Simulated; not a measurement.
# Ti2Ag, PBE: a self-consistent calculation at fixed positions

Program: an electronic-structure code (development build), plane waves with its own PAW datasets. The cell is a known structure type with other elements put in, then strained and with its atoms displaced. It was generated, and needn't be a real material.

## Input

Lengths are in Å, energies in eV and positions fractional. Keys for the starting density, mixing and convergence are left out.

```yaml
crystal:
  lattice:
    - [-0.047439, 2.770001, -0.017093]
    - [2.830066, -0.047439, -0.049989]
    - [1.508391, 1.401313, -6.531731]
  atoms:
    - { symbol: Ti, position: [0.287241, 0.328747, 0.365009] }
    - { symbol: Ti, position: [0.627373, 0.693609, 0.619992] }
    - { symbol: Ag, position: [0.953507, 0.005112, 0.022503] }
kpoints:
  mp_grid: { grid: [7, 7, 3], shift: [0.0, 0.5, 0.0] }
magnetization:
  spin_polarized: false
scf:
  occupations: { method: fermi_dirac }
  lower_state_search: "off"
hamiltonian:
  pseudopotentials: { kind: paw }
  xc: pbe
basis:
  ecutwfc: 420
```

## Result

- Free energy: -12589.5626 eV per cell, -4196.5209 eV per atom (its zero depends on the PAW datasets)
- Energy extrapolated to zero smearing: -12589.5301 eV per cell
- Valence electrons: 43
- k-points at the start of the run: 74
- Spin: not polarised

Electrons near each atom are the smooth valence density's integral over a sphere (radii in Å: Ti 1.40, Ag 1.40). The spheres may overlap, only waves up to 11 Å⁻¹ are summed, and the values aren't ionic charges.

| Atom | Electrons |
|---|---|
| Ti 1 | 11.22 |
| Ti 2 | 11.15 |
| Ag 3 | 18.13 |

Long-wave Fourier components of the smooth valence density, as its integral over the cell times exp(-iG·r), in electrons:

| h k l | d, Å | Re | Im |
|---|---|---|---|
| 0 0 1 | 6.495 | 2.28 | -3.14 |
| 0 0 2 | 3.247 | 12.6 | -3.75 |
| 0 1 1 | 2.784 | 6.74 | -1.93 |
| 0 1 0 | 2.742 | 6.26 | 0.01 |
| 1 0 1 | 2.715 | 7.81 | 0.55 |
| 1 0 0 | 2.700 | 4.97 | 1.65 |
| 0 1 2 | 2.407 | 20.8 | -2.95 |
| 1 0 2 | 2.347 | 19.7 | 3.73 |
| 0 1 -1 | 2.329 | 20.7 | -0.17 |
| 1 0 -1 | 2.319 | 19.8 | 6.61 |
| 0 0 3 | 2.165 | 16.1 | -2.69 |
| 1 -1 0 | 2.013 | 17.1 | 5.91 |
| 0 1 3 | 1.948 | -1.36 | -4.15 |
| 1 1 1 | 1.945 | 16.9 | 3.20 |

This state isn't known to be the ground state.
